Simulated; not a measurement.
# Na2F2Cu2P2, PBE: a self-consistent calculation at fixed positions

Program: an electronic-structure code (development build), plane waves with its own PAW datasets. The cell is a known structure type with other elements put in, then strained and with its atoms displaced. It was generated, and needn't be a real material.

## Input

Lengths are in Å, energies in eV and positions fractional. Keys for the starting density, mixing and convergence are left out.

```yaml
crystal:
  lattice:
    - [3.766059, 0.057819, -0.030648]
    - [0.057819, 3.803597, -0.046976]
    - [-0.068505, -0.105002, 8.59416]
  atoms:
    - { symbol: Na, position: [0.220634, 0.279586, 0.34238] }
    - { symbol: Na, position: [0.862312, 0.69325, 0.673252] }
    - { symbol: F, position: [0.317313, 0.76793, 0.520949] }
    - { symbol: F, position: [0.663372, 0.312592, 0.466077] }
    - { symbol: Cu, position: [0.243322, 0.650212, 0.997155] }
    - { symbol: Cu, position: [0.764717, 0.276913, 0.035361] }
    - { symbol: P, position: [0.79927, 0.717204, 0.184054] }
    - { symbol: P, position: [0.2412, 0.244622, 0.85332] }
kpoints:
  mp_grid: { grid: [5, 5, 2], shift: [0.0, 0.5, 0.0] }
magnetization:
  spin_polarized: true
  magnetic_field: 79.47
scf:
  occupations: { method: fermi_dirac }
hamiltonian:
  pseudopotentials: { kind: paw }
  xc: pbe
basis:
  ecutwfc: 420
```

## Result

- Free energy: -19350.6906 eV per cell, -2418.8363 eV per atom (its zero depends on the PAW datasets)
- Energy extrapolated to zero smearing: -19350.6168 eV per cell
- Valence electrons: 80
- k-points at the start of the run: 26
- Spin: collinear
- Total spin moment of the cell: about 0.3 μB

Electrons near each atom are the smooth valence density's integral over a sphere (radii in Å: Na 1.40, F 0.96, Cu 1.40, P 1.39). The spheres may overlap, only waves up to 11 Å⁻¹ are summed, and the values aren't ionic charges. The spin moments are the program's own, from other spheres that don't overlap.

| Atom | Electrons | Spin moment, μB |
|---|---|---|
| Na 1 | 8.60 | 0.00 |
| Na 2 | 8.36 | 0.00 |
| F 3 | 6.61 | 0.16 |
| F 4 | 6.63 | 0.15 |
| Cu 5 | 19.13 | 0.00 |
| Cu 6 | 18.99 | 0.00 |
| P 7 | 4.56 | 0.01 |
| P 8 | 4.83 | 0.00 |

Long-wave Fourier components of the smooth valence density, as its integral over the cell times exp(-iG·r), in electrons:

| h k l | d, Å | Re | Im |
|---|---|---|---|
| 0 0 1 | 8.591 | 18.3 | -4.35 |
| 0 0 2 | 4.296 | 33.2 | -4.10 |
| 0 1 0 | 3.801 | -18.0 | -2.81 |
| 1 0 0 | 3.764 | 3.47 | -2.17 |
| 0 1 -1 | 3.508 | 4.91 | -2.99 |
| 1 0 -1 | 3.468 | 6.23 | -1.68 |
| 0 1 1 | 3.446 | -21.7 | -2.20 |
| 1 0 1 | 3.428 | 3.65 | 3.25 |
| 0 1 -2 | 2.882 | -20.5 | -2.85 |
| 0 0 3 | 2.864 | 26.0 | -9.97 |
| 1 0 -2 | 2.853 | -22.1 | 0.99 |
| 0 1 2 | 2.813 | 0.66 | -1.26 |
| 1 0 2 | 2.810 | 9.73 | -6.46 |
| 1 1 0 | 2.716 | 18.7 | 5.36 |

This state isn't known to be the ground state.
